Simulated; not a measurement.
# Pd3Y, a composed functional: a self-consistent calculation at fixed positions

Program: an electronic-structure code (development build), plane waves with its own PAW datasets. The cell is strained, with displaced atoms. It was generated, and needn't be a real material.

## Input

Lengths are in Å, energies in eV and positions fractional. Keys for the starting density, mixing and convergence are left out.

```yaml
crystal:
  lattice:
    - [4.113805, -0.008026, 0.000962]
    - [-0.008026, 4.121435, -0.013159]
    - [0.000962, -0.013159, 4.128662]
  atoms:
    - { symbol: Pd, position: [0.01003, 0.490281, 0.530497] }
    - { symbol: Pd, position: [0.508506, 0.001392, 0.514434] }
    - { symbol: Pd, position: [0.483347, 0.491377, 0.000363] }
    - { symbol: "Y", position: [0.017899, 0.003305, 0.969234] }
kpoints:
  mp_grid: { grid: [3, 3, 3], shift: [0, 0, 0] }
magnetization:
  spin_polarized: false
scf:
  occupations: { method: fermi_dirac }
hamiltonian:
  pseudopotentials: { kind: paw }
  xc:
    exchange: pbe
    correlation: pbe
    exx: { coeff: 0.481, omega: 0.211 }
basis:
  ecutwfc: 420
```

## Result

The hybrid ran on the mesh above. Its free energy and density were then corrected to a 5×5×4 mesh, by adding the change that a PBE run showed between the two meshes.

- Free energy: -24790.6450 eV per cell, -6197.6613 eV per atom (its zero depends on the PAW datasets)
- Valence electrons: 65
- k-points at the start of the run: 14
- Spin: not polarised

Electrons near each atom are the smooth valence density's integral over a sphere (radii in Å: Pd 1.40, Y 1.40). The spheres may overlap, only waves up to 11 Å⁻¹ are summed, and the values aren't ionic charges.

| Atom | Electrons |
|---|---|
| Pd 1 | 17.44 |
| Pd 2 | 17.43 |
| Pd 3 | 17.43 |
| Y 4 | 8.92 |

Long-wave Fourier components of the smooth valence density, as its integral over the cell times exp(-iG·r), in electrons:

| h k l | d, Å | Re | Im |
|---|---|---|---|
| 0 0 1 | 4.129 | -7.08 | 5.38 |
| 0 1 0 | 4.121 | -7.24 | -1.93 |
| 1 0 0 | 4.114 | -7.26 | -2.43 |
| 0 1 -1 | 2.926 | -6.88 | 0.19 |
| 1 -1 0 | 2.917 | -6.39 | 2.06 |
| 1 0 1 | 2.915 | -6.14 | 0.48 |
| 1 0 -1 | 2.913 | -6.51 | -3.83 |
| 0 1 1 | 2.908 | -6.53 | -0.08 |
| 1 1 0 | 2.906 | -6.62 | 1.87 |
| 1 -1 1 | 2.388 | 31.5 | -3.37 |
| 1 1 -1 | 2.381 | 31.4 | 2.36 |
| 1 -1 -1 | 2.377 | 31.7 | 0.51 |
| 1 1 1 | 2.372 | 31.4 | -1.54 |
| 0 0 2 | 2.064 | 25.5 | -3.26 |

This state isn't known to be the ground state.
